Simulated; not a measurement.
# CuKY2N2, a composed functional: a self-consistent calculation at fixed positions

Program: an electronic-structure code (development build), plane waves with its own PAW datasets. The cell is a known structure type with other elements put in, then strained and with its atoms displaced. It was generated, and needn't be a real material.

## Input

Lengths are in Å, energies in eV and positions fractional. Keys for the starting density, mixing and convergence are left out.

```yaml
crystal:
  lattice:
    - [-0.108285, 4.487596, -0.025957]
    - [4.541849, -0.108285, 0.08874]
    - [2.105104, 2.222322, -5.72319]
  atoms:
    - { symbol: Cu, position: [0.025296, 0.032024, 0.993798], spin: 1.0 }
    - { symbol: K, position: [0.557932, 0.594066, 0.855885] }
    - { symbol: "Y", position: [0.25558, 0.743579, 0.492528] }
    - { symbol: "Y", position: [0.782127, 0.272697, 0.465903] }
    - { symbol: "N", position: [0.862309, 0.856955, 0.337363] }
    - { symbol: "N", position: [0.13909, 0.172502, 0.678448] }
kpoints:
  mp_grid: { grid: [3, 3, 2], shift: [0, 0, 0] }
magnetization:
  spin_polarized: true
scf:
  occupations: { method: fermi_dirac }
hamiltonian:
  pseudopotentials: { kind: paw }
  xc:
    exchange: pbe
    correlation: pbe
    exx: { coeff: 0.442, omega: 0.298 }
basis:
  ecutwfc: 420
```

## Result

The hybrid ran on the mesh above. Its free energy and density were then corrected to a 4×4×3 mesh, by adding the change that a PBE run showed between the two meshes.

- Free energy: -16637.9209 eV per cell, -2772.9868 eV per atom (its zero depends on the PAW datasets)
- Valence electrons: 60
- k-points at the start of the run: 10
- Spin: collinear
- Total spin moment of the cell: about 0.1 μB

Electrons near each atom are the smooth valence density's integral over a sphere (radii in Å: Cu 1.40, K 1.40, Y 1.40, N 1.02). The spheres may overlap, only waves up to 11 Å⁻¹ are summed, and the values aren't ionic charges. The spin moments are the program's own, from other spheres that don't overlap.

| Atom | Electrons | Spin moment, μB |
|---|---|---|
| Cu 1 | 18.92 | 0.01 |
| K 2 | 7.93 | 0.00 |
| Y 3 | 9.00 | 0.00 |
| Y 4 | 8.99 | 0.00 |
| N 5 | 4.86 | 0.02 |
| N 6 | 4.84 | 0.01 |

Long-wave Fourier components of the smooth valence density, as its integral over the cell times exp(-iG·r), in electrons:

| h k l | d, Å | Re | Im |
|---|---|---|---|
| 0 0 1 | 5.751 | 0.59 | 4.30 |
| 0 1 0 | 4.276 | 14.2 | -0.11 |
| 1 0 1 | 4.192 | 14.0 | -5.36 |
| 0 1 1 | 4.165 | 14.3 | -5.10 |
| 1 0 0 | 4.163 | 17.0 | -0.54 |
| 1 -1 0 | 3.267 | 16.5 | 3.32 |
| 1 1 1 | 3.115 | 15.6 | -5.60 |
| 0 1 -1 | 2.985 | 8.52 | 1.33 |
| 1 0 2 | 2.929 | 6.14 | -5.33 |
| 1 0 -1 | 2.900 | 4.29 | 1.81 |
| 1 -1 1 | 2.885 | 22.3 | 5.95 |
| 0 0 2 | 2.876 | 19.4 | 8.71 |
| 0 1 2 | 2.874 | 6.67 | -4.76 |
| 1 -1 -1 | 2.799 | 24.8 | -5.12 |

This state isn't known to be the ground state.
